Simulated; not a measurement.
# F6Cs2Cu, PBEsol +U: a self-consistent calculation at fixed positions

Program: an electronic-structure code (development build), plane waves with its own PAW datasets. The cell is strained, with displaced atoms. It was generated, and needn't be a real material.

## Input

Lengths are in Å, energies in eV and positions fractional. Keys for the starting density, mixing and convergence are left out.

```yaml
crystal:
  lattice:
    - [-3.09135, 3.050446, 4.382224]
    - [3.047616, -3.08445, 4.375339]
    - [3.105163, 3.098264, -4.406285]
  atoms:
    - { symbol: F, position: [0.213551, 0.230093, 0.007298] }
    - { symbol: F, position: [0.799762, 0.799446, 0.992729] }
    - { symbol: F, position: [0.178385, 0.193725, 0.38276] }
    - { symbol: F, position: [0.194848, 0.80099, 0.981824] }
    - { symbol: F, position: [0.808496, 0.792861, 0.629178] }
    - { symbol: F, position: [0.81214, 0.219708, 0.017036] }
    - { symbol: Cs, position: [0.74646, 0.245076, 0.49819] }
    - { symbol: Cs, position: [0.247861, 0.755803, 0.505668] }
    - { symbol: Cu, position: [0.980671, 0.985198, 0.004155] }
kpoints:
  mp_grid: { grid: [4, 4, 4], shift: [0.5, 0.5, 0.0] }
magnetization:
  spin_polarized: true
scf:
  occupations: { method: fermi_dirac, width: 0.0597 }
hamiltonian:
  pseudopotentials: { kind: paw }
  xc: pbesol
  hubbard:
    projectors: all-electron-ortho-atomic
    sites: [{ species: Cu, l: d, u_eff: 5.22 }]
    double_counting: amf
basis:
  ecutwfc: 420
```

## Result

- Free energy: -22562.9915 eV per cell, -2506.9991 eV per atom (its zero depends on the PAW datasets)
- Energy extrapolated to zero smearing: -22562.9914 eV per cell
- Valence electrons: 79
- k-points at the start of the run: 32
- Spin: collinear
- Total spin moment of the cell: about 1.0 μB

Electrons near each atom are the smooth valence density's integral over a sphere (radii in Å: F 0.96, Cs 1.40, Cu 1.40). The spheres may overlap, only waves up to 11 Å⁻¹ are summed, and the values aren't ionic charges. The spin moments are the program's own, from other spheres that don't overlap.

| Atom | Electrons | Spin moment, μB |
|---|---|---|
| F 1 | 6.63 | 0.12 |
| F 2 | 6.91 | 0.11 |
| F 3 | 6.76 | 0.00 |
| F 4 | 6.72 | 0.12 |
| F 5 | 6.77 | 0.00 |
| F 6 | 6.71 | 0.12 |
| Cs 7 | 6.71 | 0.00 |
| Cs 8 | 6.71 | 0.00 |
| Cu 9 | 22.86 | 0.46 |

Eigenvalues of the Hubbard occupation matrices (spin up; spin down):

- Cu 9 3d: 0.56 0.99 0.99 0.99 0.99; 0.53 0.58 0.99 0.99 0.99

Long-wave Fourier components of the smooth valence density, as its integral over the cell times exp(-iG·r), in electrons:

| h k l | d, Å | Re | Im |
|---|---|---|---|
| 1 0 -1 | 5.058 | 28.2 | 2.45 |
| 0 1 -1 | 5.051 | 30.2 | 1.70 |
| 1 0 0 | 5.014 | 29.7 | 1.87 |
| 0 1 0 | 5.011 | 27.0 | 1.12 |
| 1 1 -1 | 4.378 | 19.4 | 5.38 |
| 0 0 1 | 4.359 | 22.0 | 0.08 |
| 1 -1 0 | 4.340 | 20.5 | 0.44 |
| 1 1 -2 | 3.109 | 14.6 | 3.06 |
| 2 0 -1 | 3.085 | 12.8 | 6.62 |
| 0 2 -1 | 3.080 | 12.4 | 7.40 |
| 1 -1 -1 | 3.076 | 13.3 | 0.85 |
| 1 -1 1 | 3.074 | 16.3 | 0.54 |
| 1 1 0 | 3.070 | 13.2 | 2.80 |
| 2 1 -2 | 2.647 | 11.4 | 6.90 |

This state isn't known to be the ground state.
